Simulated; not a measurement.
# P2Na2Mn2, HSE06: a self-consistent calculation at fixed positions

Program: an electronic-structure code (development build), plane waves with its own PAW datasets. The cell is a known structure type with other elements put in, then strained and with its atoms displaced. It was generated, and needn't be a real material.

## Input

Lengths are in Å, energies in eV and positions fractional. Keys for the starting density, mixing and convergence are left out.

```yaml
crystal:
  lattice:
    - [3.931084, 0.017675, 0.048015]
    - [0.017675, 3.849971, -0.012859]
    - [0.098016, -0.02625, 7.962468]
  atoms:
    - { symbol: P, position: [0.000117, 0.50413, 0.154451] }
    - { symbol: P, position: [0.491001, 0.992814, 0.827395] }
    - { symbol: Na, position: [0.026169, 0.518392, 0.647677] }
    - { symbol: Na, position: [0.48846, 0.982819, 0.367291] }
    - { symbol: Mn, position: [0.984072, 0.01591, 0.006181] }
    - { symbol: Mn, position: [0.480985, 0.484996, 0.982211] }
kpoints:
  mp_grid: { grid: [3, 3, 2], shift: [0, 0, 0] }
magnetization:
  spin_polarized: false
scf:
  occupations: { method: fermi_dirac, width: 0.1107 }
hamiltonian:
  pseudopotentials: { kind: paw }
  xc: hse06
basis:
  ecutwfc: 420
```

## Result

The hybrid ran on the mesh above. Its free energy and density were then corrected to a 5×5×3 mesh, by adding the change that a PBE run showed between the two meshes.

- Free energy: -12279.3535 eV per cell, -2046.5589 eV per atom (its zero depends on the PAW datasets)
- Valence electrons: 58
- k-points at the start of the run: 10
- Spin: not polarised

Electrons near each atom are the smooth valence density's integral over a sphere (radii in Å: P 1.39, Na 1.40, Mn 1.40). The spheres may overlap, only waves up to 11 Å⁻¹ are summed, and the values aren't ionic charges.

| Atom | Electrons |
|---|---|
| P 1 | 4.79 |
| P 2 | 4.74 |
| Na 3 | 8.23 |
| Na 4 | 8.19 |
| Mn 5 | 14.82 |
| Mn 6 | 14.82 |

Long-wave Fourier components of the smooth valence density, as the integral over the cell of the density times exp(-iG·r), in electrons:

| h k l | d, Å | Re | Im |
|---|---|---|---|
| 0 0 1 | 7.960 | 22.1 | 1.80 |
| 0 0 2 | 3.980 | 18.1 | 1.68 |
| 1 0 0 | 3.930 | -0.05 | -2.12 |
| 0 1 0 | 3.850 | 0.00 | -0.50 |
| 1 0 1 | 3.559 | 1.76 | 5.62 |
| 1 0 -1 | 3.490 | 0.01 | -4.22 |
| 0 1 -1 | 3.475 | -0.63 | 5.31 |
| 0 1 1 | 3.457 | -0.75 | -11.5 |
| 1 0 2 | 2.832 | -0.78 | -17.9 |
| 0 1 -2 | 2.777 | 0.97 | -14.2 |
| 1 1 0 | 2.763 | 3.98 | 2.61 |
| 1 0 -2 | 2.763 | -0.49 | 18.0 |
| 0 1 2 | 2.758 | 1.24 | 9.69 |
| 1 -1 0 | 2.738 | 3.65 | 2.69 |

This state isn't known to be the ground state. Spin polarisation was switched off, and a magnetic state may lie much lower.
